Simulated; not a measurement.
# Bi4S4Br4, r2SCAN: a self-consistent calculation at fixed positions

Program: an electronic-structure code (development build), plane waves with its own PAW datasets. The cell is a slab in vacuum. It was generated, and needn't be a real material.

## Input

Lengths are in Å, energies in eV and positions fractional. Keys for the starting density, mixing and convergence are left out.

```yaml
crystal:
  lattice:
    - [4.06415, 0.0, 0.0]
    - [0.007446, -8.15158, 0.0]
    - [0.0, 0.0, 21.789868]
  atoms:
    - { symbol: Bi, position: [0.748026, 0.140644, 0.246722] }
    - { symbol: Bi, position: [0.267997, 0.858478, 0.124665] }
    - { symbol: Bi, position: [0.744172, 0.636874, 0.350865] }
    - { symbol: Bi, position: [0.253539, 0.357013, 0.022564] }
    - { symbol: S, position: [0.753504, 0.80781, 0.205473] }
    - { symbol: S, position: [0.238076, 0.203261, 0.169672] }
    - { symbol: S, position: [0.765444, 0.303158, 0.397154] }
    - { symbol: S, position: [0.254837, 0.695932, 0.43009] }
    - { symbol: Br, position: [0.743513, 0.478207, 0.105134] }
    - { symbol: Br, position: [0.262749, 0.522593, 0.267865] }
    - { symbol: Br, position: [0.742933, 0.979546, 0.042297] }
    - { symbol: Br, position: [0.241894, 0.024491, 0.330077] }
kpoints:
  mp_grid: { grid: [5, 3, 1], shift: [0.5, 0.0, 0.0] }
magnetization:
  spin_polarized: false
scf:
  occupations: { method: fermi_dirac }
  lower_state_search: "off"
hamiltonian:
  pseudopotentials: { kind: paw }
  xc: r2scan
basis:
  ecutwfc: 500
```

## Result

- Free energy: -64439.2169 eV per cell, -5369.9347 eV per atom (its zero depends on the PAW datasets)
- Energy extrapolated to zero smearing: -64439.0143 eV per cell
- Valence electrons: 112
- k-points at the start of the run: 8
- Spin: not polarised

Electrons near each atom are the smooth valence density's integral over a sphere (radii in Å: Bi 1.40, S 1.32, Br 1.40). The spheres may overlap, only waves up to 11 Å⁻¹ are summed, and the values aren't ionic charges.

| Atom | Electrons |
|---|---|
| Bi 1 | 12.60 |
| Bi 2 | 12.60 |
| Bi 3 | 12.60 |
| Bi 4 | 12.59 |
| S 5 | 5.23 |
| S 6 | 5.23 |
| S 7 | 4.87 |
| S 8 | 5.08 |
| Br 9 | 6.01 |
| Br 10 | 6.12 |
| Br 11 | 6.09 |
| Br 12 | 6.06 |

Long-wave Fourier components of the smooth valence density, as its integral over the cell times exp(-iG·r), in electrons:

| h k l | d, Å | Re | Im |
|---|---|---|---|
| 0 0 1 | 21.790 | 18.9 | -75.0 |
| 0 0 2 | 10.895 | -9.87 | -5.87 |
| 0 1 0 | 8.152 | -0.22 | -0.49 |
| 0 1 1 | 7.635 | 8.93 | -14.8 |
| 0 1 -1 | 7.635 | 3.48 | -5.53 |
| 0 0 3 | 7.263 | 15.5 | -15.8 |
| 0 1 2 | 6.527 | -13.8 | -15.0 |
| 0 1 -2 | 6.527 | -7.66 | 10.8 |
| 0 0 4 | 5.447 | -3.94 | -11.2 |
| 0 1 3 | 5.423 | -2.01 | 1.06 |
| 0 1 -3 | 5.423 | -24.3 | -15.1 |
| 0 1 4 | 4.529 | 0.62 | -18.2 |
| 0 1 -4 | 4.529 | 2.88 | -27.0 |
| 0 0 5 | 4.358 | 6.04 | -3.74 |

This state isn't known to be the ground state.
